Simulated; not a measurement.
# Al3PbI2La4, PBE: a self-consistent calculation at fixed positions

Program: an electronic-structure code (development build), plane waves with its own PAW datasets. The cell is a crystal's, with a point defect. It was generated, and needn't be a real material.

## Input

Lengths are in Å, energies in eV and positions fractional. Keys for the starting density, mixing and convergence are left out.

```yaml
crystal:
  lattice:
    - [4.34983, -0.003444, 0.003911]
    - [-2.177898, 3.777923, -0.011233]
    - [0.015751, -0.043139, 17.740444]
  atoms:
    - { symbol: Al, position: [0.683233, 0.352388, 0.013098] }
    - { symbol: Al, position: [0.330357, 0.629073, 0.5081] }
    - { symbol: Pb, position: [0.656545, 0.35701, 0.488274] }
    - { symbol: Al, position: [0.335103, 0.65725, 0.987399] }
    - { symbol: I, position: [0.279489, 0.657252, 0.251173] }
    - { symbol: I, position: [0.640882, 0.29202, 0.760106] }
    - { symbol: La, position: [0.003764, 0.94568, 0.122184] }
    - { symbol: La, position: [0.982399, 0.997422, 0.603528] }
    - { symbol: La, position: [0.045957, 0.061016, 0.387066] }
    - { symbol: La, position: [0.0518, 0.032485, 0.881164] }
kpoints:
  mp_grid: { grid: [5, 5, 1], shift: [0.0, 0.0, 0.0] }
magnetization:
  spin_polarized: false
scf:
  occupations: { method: fermi_dirac }
  lower_state_search: "off"
hamiltonian:
  pseudopotentials: { kind: paw }
  xc: pbe
basis:
  ecutwfc: 420
```

## Result

- Free energy: -53550.1185 eV per cell, -5355.0118 eV per atom (its zero depends on the PAW datasets)
- Energy extrapolated to zero smearing: -53550.0252 eV per cell
- Valence electrons: 101
- k-points at the start of the run: 13
- Spin: not polarised

Electrons near each atom are the smooth valence density's integral over a sphere (radii in Å: Al 1.40, Pb 1.40, I 1.40, La 1.40). The spheres may overlap, only waves up to 11 Å⁻¹ are summed, and the values aren't ionic charges.

| Atom | Electrons |
|---|---|
| Al 1 | 2.25 |
| Al 2 | 2.65 |
| Pb 3 | 12.60 |
| Al 4 | 2.25 |
| I 5 | 15.15 |
| I 6 | 15.14 |
| La 7 | 8.22 |
| La 8 | 8.31 |
| La 9 | 8.34 |
| La 10 | 8.24 |

Long-wave Fourier components of the smooth valence density, as its integral over the cell times exp(-iG·r), in electrons:

| h k l | d, Å | Re | Im |
|---|---|---|---|
| 0 0 1 | 17.740 | -10.9 | -1.56 |
| 0 0 2 | 8.870 | -5.90 | 4.09 |
| 0 0 3 | 5.913 | -15.1 | -1.04 |
| 0 0 4 | 4.435 | 14.6 | -1.94 |
| 0 1 0 | 3.776 | 3.75 | -9.21 |
| 1 -1 0 | 3.772 | 1.90 | -10.7 |
| 1 0 0 | 3.767 | 5.09 | 1.32 |
| 0 1 -1 | 3.697 | -16.7 | 3.67 |
| 1 -1 1 | 3.692 | 16.9 | 5.96 |
| 0 1 1 | 3.690 | 25.5 | 11.4 |
| 1 -1 -1 | 3.686 | -15.2 | 2.51 |
| 1 0 -1 | 3.685 | 23.7 | -1.10 |
| 1 0 1 | 3.684 | -16.7 | -11.9 |
| 0 0 5 | 3.548 | -2.49 | -1.54 |

This state isn't known to be the ground state.
